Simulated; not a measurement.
# Cl8Tl2Hg2Pd, r2SCAN: a self-consistent calculation at fixed positions

Program: an electronic-structure code (development build), plane waves with its own PAW datasets. The cell is a crystal's, with a point defect. It was generated, and needn't be a real material.

## Input

Lengths are in Å, energies in eV and positions fractional. Keys for the starting density, mixing and convergence are left out.

```yaml
crystal:
  lattice:
    - [5.736727, 3.394939, 0.009158]
    - [5.769665, -3.450543, 0.026992]
    - [3.239252, 0.008599, -9.422398]
  atoms:
    - { symbol: Cl, position: [0.914189, 0.926887, 0.701367] }
    - { symbol: Cl, position: [0.090152, 0.093295, 0.305306] }
    - { symbol: Tl, position: [0.393017, 0.4031, 0.841599] }
    - { symbol: Tl, position: [0.608713, 0.606362, 0.164103] }
    - { symbol: Cl, position: [0.991301, 0.006345, 0.00784] }
    - { symbol: Cl, position: [0.352203, 0.355539, 0.49229] }
    - { symbol: Cl, position: [0.654545, 0.643383, 0.499946] }
    - { symbol: Hg, position: [0.122586, 0.143301, 0.603576] }
    - { symbol: Hg, position: [0.854803, 0.892367, 0.394056] }
    - { symbol: Cl, position: [0.899404, 0.367289, 0.880512] }
    - { symbol: Pd, position: [0.624175, 0.090891, 0.130662] }
    - { symbol: Cl, position: [0.086539, 0.636766, 0.13314] }
    - { symbol: Cl, position: [0.371634, 0.903043, 0.863788] }
kpoints:
  mp_grid: { grid: [3, 3, 2], shift: [0.0, 0.0, 0.0] }
magnetization:
  spin_polarized: false
scf:
  occupations: { method: cold, width: 0.0745 }
  lower_state_search: "off"
hamiltonian:
  pseudopotentials: { kind: paw }
  xc: r2scan
basis:
  ecutwfc: 500
```

## Result

- Free energy: -66232.9520 eV per cell, -5094.8425 eV per atom (its zero depends on the PAW datasets)
- Energy extrapolated to zero smearing: -66232.9520 eV per cell
- Valence electrons: 140
- k-points at the start of the run: 10
- Spin: not polarised

Electrons near each atom are the smooth valence density's integral over a sphere (radii in Å: Cl 1.28, Tl 1.40, Hg 1.40, Pd 1.40). The spheres may overlap, only waves up to 11 Å⁻¹ are summed, and the values aren't ionic charges.

| Atom | Electrons |
|---|---|
| Cl 1 | 6.20 |
| Cl 2 | 6.19 |
| Tl 3 | 11.09 |
| Tl 4 | 11.10 |
| Cl 5 | 6.25 |
| Cl 6 | 6.16 |
| Cl 7 | 6.15 |
| Hg 8 | 18.48 |
| Hg 9 | 18.45 |
| Cl 10 | 6.15 |
| Pd 11 | 17.16 |
| Cl 12 | 6.15 |
| Cl 13 | 6.21 |

Long-wave Fourier components of the smooth valence density, as its integral over the cell times exp(-iG·r), in electrons:

| h k l | d, Å | Re | Im |
|---|---|---|---|
| 0 0 1 | 9.432 | -2.84 | -8.92 |
| 0 1 0 | 5.824 | 26.3 | -8.13 |
| 1 0 0 | 5.768 | 9.50 | 9.45 |
| 1 1 1 | 5.555 | 25.5 | 9.32 |
| 1 1 0 | 5.446 | 5.16 | 9.12 |
| 0 1 1 | 5.375 | 5.47 | -8.82 |
| 1 0 1 | 5.355 | 6.38 | 9.88 |
| 0 0 2 | 4.716 | 4.89 | -8.74 |
| 0 1 -1 | 4.621 | -26.4 | 5.83 |
| 1 0 -1 | 4.577 | -45.7 | -1.24 |
| 1 1 2 | 4.320 | -16.1 | 2.84 |
| 1 1 -1 | 4.170 | -10.3 | 4.48 |
| 1 0 2 | 4.011 | 4.48 | 4.26 |
| 0 1 2 | 4.009 | -8.74 | -8.51 |

This state isn't known to be the ground state.
